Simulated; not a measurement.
# N8As2, a composed functional: a self-consistent calculation at fixed positions

Program: an electronic-structure code (development build), plane waves with its own PAW datasets. The cell is a known structure type with other elements put in, at an estimated volume. It was generated, and needn't be a real material.

## Input

Lengths are in Å, energies in eV and positions fractional. Keys for the starting density, mixing and convergence are left out.

```yaml
crystal:
  lattice:
    - [3.749408, 0.0, 0.0]
    - [0.0, 3.749408, 0.0]
    - [0.0, 0.0, 7.846044]
  atoms:
    - { symbol: "N", position: [0.0, 0.0, 0.0] }
    - { symbol: "N", position: [0.5, 0.5, 0.0] }
    - { symbol: "N", position: [0.0, 0.5, 0.481] }
    - { symbol: "N", position: [0.5, 0.0, 0.519] }
    - { symbol: As, position: [0.0, 0.5, 0.169] }
    - { symbol: As, position: [0.5, 0.0, 0.831] }
    - { symbol: "N", position: [0.0, 0.0, 0.304] }
    - { symbol: "N", position: [0.5, 0.5, 0.304] }
    - { symbol: "N", position: [0.5, 0.5, 0.696] }
    - { symbol: "N", position: [0.0, 0.0, 0.696] }
kpoints:
  mp_grid: { grid: [5, 5, 3], shift: [0.5, 0.5, 0.0] }
magnetization:
  spin_polarized: false
scf:
  occupations: { method: fermi_dirac }
  lower_state_search: "off"
hamiltonian:
  pseudopotentials: { kind: paw }
  xc: { exchange: r2scan, correlation: pbe }
basis:
  ecutwfc: 500
```

## Result

- Free energy: -12771.8219 eV per cell, -1277.1822 eV per atom (its zero depends on the PAW datasets)
- Energy extrapolated to zero smearing: -12771.6641 eV per cell
- Valence electrons: 70
- k-points at the start of the run: 12
- Spin: not polarised

Electrons near each atom are the smooth valence density's integral over a sphere (radii in Å: N 1.02, As 1.40). The spheres may overlap, only waves up to 11 Å⁻¹ are summed, and the values aren't ionic charges.

| Atom | Electrons |
|---|---|
| N 1 | 4.50 |
| N 2 | 4.50 |
| N 3 | 4.10 |
| N 4 | 4.10 |
| As 5 | 14.09 |
| As 6 | 14.09 |
| N 7 | 4.37 |
| N 8 | 4.37 |
| N 9 | 4.37 |
| N 10 | 4.37 |

Long-wave Fourier components of the smooth valence density, as its integral over the cell times exp(-iG·r), in electrons:

| h k l | d, Å | Re | Im |
|---|---|---|---|
| 0 0 1 | 7.846 | 7.34 | 0.00 |
| 0 0 2 | 3.923 | -8.77 | 0.00 |
| 0 1 1 | 3.383 | 0.00 | 19.2 |
| 0 1 -1 | 3.383 | 0.00 | -19.2 |
| 1 0 1 | 3.383 | 0.00 | -19.2 |
| 1 0 -1 | 3.383 | 0.00 | 19.2 |
| 0 1 2 | 2.711 | 0.00 | 14.4 |
| 0 1 -2 | 2.711 | 0.00 | -14.4 |
| 1 0 2 | 2.711 | 0.00 | -14.4 |
| 1 0 -2 | 2.711 | 0.00 | 14.4 |
| 1 1 0 | 2.651 | -6.39 | 0.00 |
| 1 -1 0 | 2.651 | -6.39 | 0.00 |
| 0 0 3 | 2.615 | -7.54 | 0.00 |
| 1 1 1 | 2.512 | -1.36 | 0.00 |

This state isn't known to be the ground state.
